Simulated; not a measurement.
# Pd4Ce2In2, PBE: a self-consistent calculation at fixed positions

Program: an electronic-structure code (development build), plane waves with its own PAW datasets. The cell matches entry 1528222 of the Crystallography Open Database, at 1.013 times its volume per atom.

## Input

Lengths are in Å, energies in eV and positions fractional. Keys for the starting density, mixing and convergence are left out.

```yaml
crystal:
  lattice:
    - [4.64748596, 0.0, 0.0]
    - [-2.32374298, 4.02483814, 0.0]
    - [0.0, 0.0, 9.23782246]
  atoms:
    - { symbol: Pd, position: [0.3333, 0.6667, 0.5775] }
    - { symbol: Pd, position: [0.6666, 0.3333, 0.0775] }
    - { symbol: Pd, position: [0.3333, 0.6667, 0.9225] }
    - { symbol: Pd, position: [0.6667, 0.3334, 0.4225] }
    - { symbol: Ce, position: [0.3333, 0.6667, 0.25] }
    - { symbol: Ce, position: [0.6666, 0.3333, 0.75] }
    - { symbol: In, position: [0.0, 0.0, 0.0] }
    - { symbol: In, position: [0.0, 0.0, 0.5] }
kpoints:
  mp_grid: { grid: [5, 5, 2], shift: [0.0, 0.0, 0.5] }
magnetization:
  spin_polarized: true
scf:
  occupations: { method: fermi_dirac }
hamiltonian:
  pseudopotentials: { kind: paw }
  xc: pbe
basis:
  ecutwfc: 420
```

## Result

- Free energy: -52244.2294 eV per cell, -6530.5287 eV per atom (its zero depends on the PAW datasets)
- Energy extrapolated to zero smearing: -52243.9877 eV per cell
- Valence electrons: 122
- k-points at the start of the run: 25
- Spin: collinear
- Total spin moment of the cell: about 1.7 μB

Electrons near each atom are the smooth valence density's integral over a sphere (radii in Å: Pd 1.40, Ce 1.40, In 1.40). The spheres may overlap, only waves up to 11 Å⁻¹ are summed, and the values aren't ionic charges. The spin moments are the program's own, from other spheres that don't overlap.

| Atom | Electrons | Spin moment, μB |
|---|---|---|
| Pd 1 | 17.33 | -0.01 |
| Pd 2 | 17.33 | -0.01 |
| Pd 3 | 17.33 | -0.01 |
| Pd 4 | 17.33 | -0.01 |
| Ce 5 | 9.31 | 0.75 |
| Ce 6 | 9.31 | 0.75 |
| In 7 | 11.59 | 0.01 |
| In 8 | 11.59 | 0.01 |

Long-wave Fourier components of the smooth valence density, as its integral over the cell times exp(-iG·r), in electrons:

| h k l | d, Å | Re | Im |
|---|---|---|---|
| 0 0 2 | 4.619 | 38.2 | 0.00 |
| 1 0 0 | 4.025 | -16.2 | -0.01 |
| 1 -1 0 | 4.025 | -16.2 | -0.01 |
| 0 1 0 | 4.025 | -16.2 | 0.00 |
| 1 0 1 | 3.690 | 11.1 | 0.00 |
| 1 0 -1 | 3.690 | -11.1 | 0.00 |
| 1 -1 1 | 3.690 | -11.1 | 0.00 |
| 1 -1 -1 | 3.690 | 11.1 | 0.00 |
| 0 1 1 | 3.690 | -11.1 | 0.00 |
| 0 1 -1 | 3.690 | 11.1 | -0.01 |
| 1 0 2 | 3.034 | 6.69 | 0.00 |
| 1 0 -2 | 3.034 | 6.69 | -0.01 |
| 1 -1 2 | 3.034 | 6.68 | 0.00 |
| 1 -1 -2 | 3.034 | 6.68 | 0.00 |

This state isn't known to be the ground state. An open f shell has many self-consistent states, and a run often ends in a higher one.
